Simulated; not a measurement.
# Pb4Au2, r2SCAN: a self-consistent calculation at fixed positions

Program: an electronic-structure code (development build), plane waves with its own PAW datasets. The cell is strained, with displaced atoms. It was generated, and needn't be a real material.

## Input

Lengths are in Å, energies in eV and positions fractional. Keys for the starting density, mixing and convergence are left out.

```yaml
crystal:
  lattice:
    - [-0.078335, 0.05651, 5.672501]
    - [3.678399, -3.787643, 2.748929]
    - [3.792295, 3.823204, -2.850384]
  atoms:
    - { symbol: Pb, position: [0.649577, 0.525892, 0.802462] }
    - { symbol: Pb, position: [0.175509, 0.199671, 0.487334] }
    - { symbol: Pb, position: [0.332692, 0.476624, 0.153021] }
    - { symbol: Pb, position: [0.843866, 0.810335, 0.509419] }
    - { symbol: Au, position: [0.283999, 0.010418, 0.032668] }
    - { symbol: Au, position: [0.732403, 0.014573, 0.996912] }
kpoints:
  mp_grid: { grid: [4, 4, 4], shift: [0.0, 0.5, 0.5] }
magnetization:
  spin_polarized: false
scf:
  occupations: { method: cold, width: 0.0104 }
  lower_state_search: "off"
hamiltonian:
  pseudopotentials: { kind: paw }
  xc: r2scan
basis:
  ecutwfc: 500
```

## Result

- Free energy: -74010.4519 eV per cell, -12335.0753 eV per atom (its zero depends on the PAW datasets)
- Energy extrapolated to zero smearing: -74010.4519 eV per cell
- Valence electrons: 94
- k-points at the start of the run: 32
- Spin: not polarised

Electrons near each atom are the smooth valence density's integral over a sphere (radii in Å: Pb 1.40, Au 1.40). The spheres may overlap, only waves up to 11 Å⁻¹ are summed, and the values aren't ionic charges.

| Atom | Electrons |
|---|---|
| Pb 1 | 11.95 |
| Pb 2 | 11.95 |
| Pb 3 | 11.99 |
| Pb 4 | 11.94 |
| Au 5 | 17.87 |
| Au 6 | 17.85 |

Long-wave Fourier components of the smooth valence density, as its integral over the cell times exp(-iG·r), in electrons:

| h k l | d, Å | Re | Im |
|---|---|---|---|
| 0 0 1 | 5.376 | 19.8 | -1.81 |
| 0 1 0 | 5.323 | 17.8 | -2.60 |
| 1 0 0 | 4.602 | -5.76 | -1.02 |
| 1 0 -1 | 4.577 | -0.31 | -0.28 |
| 1 1 -1 | 4.516 | 0.14 | -0.21 |
| 1 1 0 | 4.457 | -9.10 | 2.19 |
| 0 1 -1 | 3.833 | 17.1 | 1.46 |
| 0 1 1 | 3.734 | 9.26 | -5.93 |
| 1 -1 0 | 2.953 | 20.2 | 0.10 |
| 1 0 1 | 2.937 | -28.7 | -1.48 |
| 1 1 -2 | 2.924 | -22.8 | 4.56 |
| 1 -1 -1 | 2.923 | -21.1 | 0.80 |
| 1 0 -2 | 2.918 | 21.1 | -3.45 |
| 1 1 1 | 2.877 | 16.6 | 3.26 |

This state isn't known to be the ground state.
